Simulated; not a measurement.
# Bi2IFO3Lu, a composed functional: a self-consistent calculation at fixed positions

Program: an electronic-structure code (development build), plane waves with its own PAW datasets. The cell is a crystal's, with a point defect. It was generated, and needn't be a real material.

## Input

Lengths are in Å, energies in eV and positions fractional. Keys for the starting density, mixing and convergence are left out.

```yaml
crystal:
  lattice:
    - [4.073248, -0.058452, 0.039331]
    - [-0.058452, 3.792903, -0.119322]
    - [0.096964, -0.294169, 9.999328]
  atoms:
    - { symbol: Bi, position: [0.446654, 0.478558, 0.737424] }
    - { symbol: Bi, position: [0.522312, 0.482782, 0.233387] }
    - { symbol: I, position: [0.986181, 0.98419, 0.49452] }
    - { symbol: F, position: [0.467083, 0.064261, 0.864771] }
    - { symbol: O, position: [0.025566, 0.489526, 0.845832] }
    - { symbol: O, position: [0.489109, 0.002795, 0.147187] }
    - { symbol: O, position: [0.991096, 0.51603, 0.118623] }
    - { symbol: Lu, position: [0.010513, 0.015459, 0.995211] }
kpoints:
  mp_grid: { grid: [5, 5, 2], shift: [0.0, 0.5, 0.0] }
magnetization:
  spin_polarized: false
scf:
  occupations: { method: fermi_dirac }
  lower_state_search: "off"
hamiltonian:
  pseudopotentials: { kind: paw }
  xc:
    exchange: { pbe: { weight: 1.0, kappa: 0.844, mu: 0.2773 } }
    correlation: { pbe: { weight: 1.0, beta: 0.0482 } }
total_charge: -2
basis:
  ecutwfc: 420
```

## Result

- Free energy: -49933.5026 eV per cell, -6241.6878 eV per atom (its zero depends on the PAW datasets)
- Energy extrapolated to zero smearing: -49933.4466 eV per cell
- Valence electrons: 99
- k-points at the start of the run: 26
- Spin: not polarised

Electrons near each atom are the smooth valence density's integral over a sphere (radii in Å: Bi 1.40, I 1.40, F 0.96, O 0.95, Lu 1.40). The spheres may overlap, only waves up to 11 Å⁻¹ are summed, and the values aren't ionic charges.

| Atom | Electrons |
|---|---|
| Bi 1 | 13.17 |
| Bi 2 | 13.18 |
| I 3 | 15.26 |
| F 4 | 6.84 |
| O 5 | 5.78 |
| O 6 | 5.83 |
| O 7 | 5.76 |
| Lu 8 | 22.98 |

Long-wave Fourier components of the smooth valence density, as its integral over the cell times exp(-iG·r), in electrons:

| h k l | d, Å | Re | Im |
|---|---|---|---|
| 0 0 1 | 9.984 | 23.7 | 1.54 |
| 0 0 2 | 4.992 | 8.59 | -1.25 |
| 1 0 0 | 4.071 | 11.7 | -4.30 |
| 1 0 1 | 3.794 | 12.7 | -2.38 |
| 0 1 0 | 3.787 | 12.2 | -5.22 |
| 1 0 -1 | 3.747 | 0.60 | -3.99 |
| 0 1 -1 | 3.614 | 4.31 | -3.92 |
| 0 1 1 | 3.472 | 9.51 | -4.64 |
| 0 0 3 | 3.328 | -10.1 | -0.95 |
| 1 0 2 | 3.183 | 46.5 | 5.34 |
| 1 0 -2 | 3.128 | 42.9 | -1.70 |
| 0 1 -2 | 3.109 | 40.7 | -3.85 |
| 0 1 2 | 2.933 | 43.5 | 6.77 |
| 1 -1 0 | 2.814 | 23.3 | -3.06 |

This state isn't known to be the ground state.
